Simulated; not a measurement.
# Mg8Li4, PBE: a self-consistent calculation at fixed positions

Program: an electronic-structure code (development build), plane waves with its own PAW datasets. The cell is disordered. It was generated, and needn't be a real material.

## Input

Lengths are in Å, energies in eV and positions fractional. Keys for the starting density, mixing and convergence are left out.

```yaml
crystal:
  lattice:
    - [6.091748, -1.17228, 0.449513]
    - [-0.352882, 4.941504, -0.048213]
    - [-0.138131, -0.498177, 5.80876]
  atoms:
    - { symbol: Mg, position: [0.77376, 0.436459, 0.140707] }
    - { symbol: Mg, position: [0.707391, 0.915503, 0.216434] }
    - { symbol: Mg, position: [0.999394, 0.801983, 0.435211] }
    - { symbol: Mg, position: [0.048355, 0.594376, 0.806585] }
    - { symbol: Li, position: [0.770942, 0.346166, 0.538454] }
    - { symbol: Li, position: [0.278646, 0.626445, 0.251691] }
    - { symbol: Li, position: [0.423549, 0.441385, 0.528646] }
    - { symbol: Li, position: [0.068948, 0.214727, 0.034127] }
    - { symbol: Mg, position: [0.686965, 0.886827, 0.671266] }
    - { symbol: Mg, position: [0.387283, 0.121282, 0.189219] }
    - { symbol: Mg, position: [0.481639, 0.535579, 0.924444] }
    - { symbol: Mg, position: [0.34037, 0.042147, 0.761513] }
kpoints:
  mp_grid: { grid: [3, 4, 3], shift: [0.5, 0.0, 0.5] }
magnetization:
  spin_polarized: false
scf:
  occupations: { method: cold, width: 0.0287 }
  lower_state_search: "off"
hamiltonian:
  pseudopotentials: { kind: paw }
  xc: pbe
basis:
  ecutwfc: 420
```

## Result

- Free energy: -16198.2685 eV per cell, -1349.8557 eV per atom (its zero depends on the PAW datasets)
- Energy extrapolated to zero smearing: -16198.2687 eV per cell
- Valence electrons: 92
- k-points at the start of the run: 19
- Spin: not polarised

Electrons near each atom are the smooth valence density's integral over a sphere (radii in Å: Mg 1.40, Li 1.40). The spheres may overlap, only waves up to 11 Å⁻¹ are summed, and the values aren't ionic charges.

| Atom | Electrons |
|---|---|
| Mg 1 | 9.48 |
| Mg 2 | 9.44 |
| Mg 3 | 9.37 |
| Mg 4 | 9.22 |
| Li 5 | 3.16 |
| Li 6 | 3.13 |
| Li 7 | 3.10 |
| Li 8 | 3.14 |
| Mg 9 | 9.31 |
| Mg 10 | 9.40 |
| Mg 11 | 9.52 |
| Mg 12 | 9.34 |

Long-wave Fourier components of the smooth valence density, as its integral over the cell times exp(-iG·r), in electrons:

| h k l | d, Å | Re | Im |
|---|---|---|---|
| 1 0 0 | 6.003 | -7.58 | 6.47 |
| 0 0 1 | 5.801 | 7.56 | -0.29 |
| 0 1 0 | 4.771 | 2.90 | 9.62 |
| 1 -1 0 | 4.306 | -0.02 | -11.8 |
| 1 0 1 | 4.263 | 0.10 | -3.33 |
| 1 0 -1 | 4.086 | -18.2 | -2.91 |
| 0 1 -1 | 3.837 | -4.84 | -5.72 |
| 1 -1 1 | 3.640 | -4.82 | -0.98 |
| 0 1 1 | 3.549 | -17.0 | -12.1 |
| 1 1 0 | 3.344 | -14.0 | 8.05 |
| 1 -1 -1 | 3.300 | 2.65 | 2.93 |
| 2 0 0 | 3.002 | -1.14 | 5.69 |
| 1 1 -1 | 2.938 | -0.63 | -8.51 |
| 0 0 2 | 2.901 | -16.8 | -6.29 |

This state isn't known to be the ground state.
